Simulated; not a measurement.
# Mg4Si4Ce2, PBE: a self-consistent calculation at fixed positions

Program: an electronic-structure code (development build), plane waves with its own PAW datasets. The cell is strained, with displaced atoms. It was generated, and needn't be a real material.

## Input

Lengths are in Å, energies in eV and positions fractional. Keys for the starting density, mixing and convergence are left out.

```yaml
crystal:
  lattice:
    - [8.713117, -0.091987, -0.058306]
    - [-0.045993, 4.247349, -0.011186]
    - [-0.039545, -0.015173, 5.760653]
  atoms:
    - { symbol: Mg, position: [0.957116, 0.565299, 0.54901] }
    - { symbol: Mg, position: [0.500062, 0.564175, 0.514393] }
    - { symbol: Mg, position: [0.231855, 0.02194, 0.471016] }
    - { symbol: Mg, position: [0.763304, 0.03181, 0.543146] }
    - { symbol: Si, position: [0.307287, 0.525092, 0.254436] }
    - { symbol: Si, position: [0.737115, 0.539144, 0.195636] }
    - { symbol: Si, position: [0.282296, 0.484169, 0.782825] }
    - { symbol: Si, position: [0.751038, 0.524734, 0.75264] }
    - { symbol: Ce, position: [0.010623, 0.972168, 0.022713] }
    - { symbol: Ce, position: [0.522341, 0.025165, 0.971609] }
kpoints:
  mp_grid: { grid: [2, 4, 3], shift: [0.5, 0.0, 0.5] }
magnetization:
  spin_polarized: false
scf:
  occupations: { method: fermi_dirac }
  lower_state_search: "off"
hamiltonian:
  pseudopotentials: { kind: paw }
  xc: pbe
basis:
  ecutwfc: 420
```

## Result

- Free energy: -23389.7901 eV per cell, -2338.9790 eV per atom (its zero depends on the PAW datasets)
- Energy extrapolated to zero smearing: -23389.5531 eV per cell
- Valence electrons: 80
- k-points at the start of the run: 12
- Spin: not polarised

Electrons near each atom are the smooth valence density's integral over a sphere (radii in Å: Mg 1.40, Si 1.40, Ce 1.40). The spheres may overlap, only waves up to 11 Å⁻¹ are summed, and the values aren't ionic charges.

| Atom | Electrons |
|---|---|
| Mg 1 | 9.29 |
| Mg 2 | 9.37 |
| Mg 3 | 9.11 |
| Mg 4 | 9.26 |
| Si 5 | 3.34 |
| Si 6 | 3.24 |
| Si 7 | 3.20 |
| Si 8 | 3.63 |
| Ce 9 | 9.25 |
| Ce 10 | 9.31 |

Long-wave Fourier components of the smooth valence density, as its integral over the cell times exp(-iG·r), in electrons:

| h k l | d, Å | Re | Im |
|---|---|---|---|
| 1 0 0 | 8.711 | -0.62 | 3.62 |
| 0 0 1 | 5.760 | -15.3 | 4.68 |
| 1 0 -1 | 4.835 | 3.82 | -0.78 |
| 1 0 1 | 4.775 | -5.92 | -1.19 |
| 2 0 0 | 4.356 | 5.15 | 2.83 |
| 0 1 0 | 4.247 | 6.55 | 4.88 |
| 1 -1 0 | 3.850 | 3.86 | -3.40 |
| 1 1 0 | 3.785 | 2.20 | 0.08 |
| 2 0 -1 | 3.497 | 12.4 | -7.40 |
| 2 0 1 | 3.452 | 9.27 | -3.76 |
| 0 1 -1 | 3.427 | 9.25 | -1.16 |
| 0 1 1 | 3.409 | 8.88 | -5.14 |
| 1 -1 -1 | 3.202 | -0.21 | 3.31 |
| 1 -1 1 | 3.199 | -4.20 | -3.35 |

This state isn't known to be the ground state.
